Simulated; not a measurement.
# CuKRb2F6, a composed functional: a self-consistent calculation at fixed positions

Program: an electronic-structure code (development build), plane waves with its own PAW datasets. The cell is a known structure type with other elements put in, at an estimated volume. It was generated, and needn't be a real material.

## Input

Lengths are in Å, energies in eV and positions fractional. Keys for the starting density, mixing and convergence are left out.

```yaml
crystal:
  lattice:
    - [0.0, 4.50335216, 4.50335216]
    - [4.50335216, 0.0, 4.50335216]
    - [4.50335216, 4.50335216, 0.0]
  atoms:
    - { symbol: Cu, position: [0.0, 0.0, 0.0] }
    - { symbol: K, position: [0.5, 0.5, 0.5] }
    - { symbol: Rb, position: [0.25, 0.25, 0.25] }
    - { symbol: Rb, position: [0.75, 0.75, 0.75] }
    - { symbol: F, position: [0.773, 0.227, 0.227] }
    - { symbol: F, position: [0.227, 0.773, 0.227] }
    - { symbol: F, position: [0.227, 0.773, 0.773] }
    - { symbol: F, position: [0.773, 0.227, 0.773] }
    - { symbol: F, position: [0.227, 0.227, 0.773] }
    - { symbol: F, position: [0.773, 0.773, 0.227] }
kpoints:
  mp_grid: { grid: [4, 4, 4], shift: [0.0, 0.0, 0.0] }
magnetization:
  spin_polarized: false
scf:
  occupations: { method: fermi_dirac, width: 0.062 }
  lower_state_search: "off"
hamiltonian:
  pseudopotentials: { kind: paw }
  xc:
    exchange: { pbe: { weight: 1.0, kappa: 0.901, mu: 0.213 } }
    correlation: lyp
basis:
  ecutwfc: 420
```

## Result

- Free energy: -19552.5184 eV per cell, -1955.2518 eV per atom (its zero depends on the PAW datasets)
- Energy extrapolated to zero smearing: -19552.4434 eV per cell
- Valence electrons: 88
- k-points at the start of the run: 8
- Spin: not polarised

Electrons near each atom are the smooth valence density's integral over a sphere (radii in Å: Cu 1.40, K 1.40, Rb 1.40, F 0.96). The spheres may overlap, only waves up to 11 Å⁻¹ are summed, and the values aren't ionic charges.

| Atom | Electrons |
|---|---|
| Cu 1 | 18.47 |
| K 2 | 8.00 |
| Rb 3 | 7.43 |
| Rb 4 | 7.43 |
| F 5 | 6.63 |
| F 6 | 6.63 |
| F 7 | 6.63 |
| F 8 | 6.63 |
| F 9 | 6.63 |
| F 10 | 6.63 |

Long-wave Fourier components of the smooth valence density, as its integral over the cell times exp(-iG·r), in electrons:

| h k l | d, Å | Re | Im |
|---|---|---|---|
| 0 0 1 | 5.200 | 15.4 | 0.00 |
| 0 1 0 | 5.200 | 15.4 | 0.00 |
| 1 0 0 | 5.200 | 15.4 | 0.00 |
| 1 1 1 | 5.200 | 15.4 | 0.00 |
| 0 1 1 | 4.503 | 24.1 | 0.00 |
| 1 0 1 | 4.503 | 24.1 | 0.00 |
| 1 1 0 | 4.503 | 24.1 | 0.00 |
| 0 1 -1 | 3.184 | 18.5 | 0.00 |
| 1 0 -1 | 3.184 | 18.5 | 0.00 |
| 1 1 2 | 3.184 | 18.5 | 0.00 |
| 1 -1 0 | 3.184 | 18.5 | 0.00 |
| 1 2 1 | 3.184 | 18.5 | 0.00 |
| 2 1 1 | 3.184 | 18.5 | 0.00 |
| 0 1 2 | 2.716 | 7.65 | 0.00 |

This state isn't known to be the ground state.
